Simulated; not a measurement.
# P2As2Ba, PBE: a self-consistent calculation at fixed positions

Program: an electronic-structure code (development build), plane waves with its own PAW datasets. The cell is a known structure type with other elements put in, at an estimated volume. It was generated, and needn't be a real material.

## Input

Lengths are in Å, energies in eV and positions fractional. Keys for the starting density, mixing and convergence are left out.

```yaml
crystal:
  lattice:
    - [0.0, 4.105872, 0.0]
    - [4.105872, 0.0, 0.0]
    - [2.052936, 2.052936, -6.540677]
  atoms:
    - { symbol: P, position: [0.3523, 0.3523, 0.2954] }
    - { symbol: P, position: [0.6477, 0.6477, 0.7046] }
    - { symbol: As, position: [0.75, 0.25, 0.5] }
    - { symbol: As, position: [0.25, 0.75, 0.5] }
    - { symbol: Ba, position: [0.0, 0.0, 0.0] }
kpoints:
  mp_grid: { grid: [5, 5, 3], shift: [0.5, 0.5, 0.5] }
magnetization:
  spin_polarized: false
scf:
  occupations: { method: methfessel_paxton, width: 0.011 }
  lower_state_search: "off"
hamiltonian:
  pseudopotentials: { kind: paw }
  xc: pbe
basis:
  ecutwfc: 420
```

## Result

- Free energy: -17172.1139 eV per cell, -3434.4228 eV per atom (its zero depends on the PAW datasets)
- Energy extrapolated to zero smearing: -17172.1139 eV per cell
- Valence electrons: 50
- k-points at the start of the run: 24
- Spin: not polarised

Electrons near each atom are the smooth valence density's integral over a sphere (radii in Å: P 1.39, As 1.40, Ba 1.40). The spheres may overlap, only waves up to 11 Å⁻¹ are summed, and the values aren't ionic charges.

| Atom | Electrons |
|---|---|
| P 1 | 4.64 |
| P 2 | 4.64 |
| As 3 | 14.24 |
| As 4 | 14.24 |
| Ba 5 | 7.36 |

Long-wave Fourier components of the smooth valence density, as its integral over the cell times exp(-iG·r), in electrons:

| h k l | d, Å | Re | Im |
|---|---|---|---|
| 0 0 1 | 6.541 | -21.7 | 0.00 |
| 0 1 0 | 3.917 | 1.70 | 0.00 |
| 0 1 1 | 3.917 | 1.70 | 0.00 |
| 1 0 0 | 3.917 | 1.70 | 0.00 |
| 1 0 1 | 3.917 | 1.70 | 0.00 |
| 0 0 2 | 3.270 | 21.4 | 0.00 |
| 0 1 2 | 2.989 | 6.63 | 0.00 |
| 0 1 -1 | 2.989 | 6.64 | 0.00 |
| 1 0 2 | 2.989 | 6.63 | 0.00 |
| 1 0 -1 | 2.989 | 6.64 | 0.00 |
| 1 1 1 | 2.903 | -13.2 | 0.00 |
| 1 -1 0 | 2.903 | -13.2 | 0.00 |
| 1 1 0 | 2.654 | 20.3 | 0.00 |
| 1 1 2 | 2.654 | 20.3 | 0.00 |

This state isn't known to be the ground state.
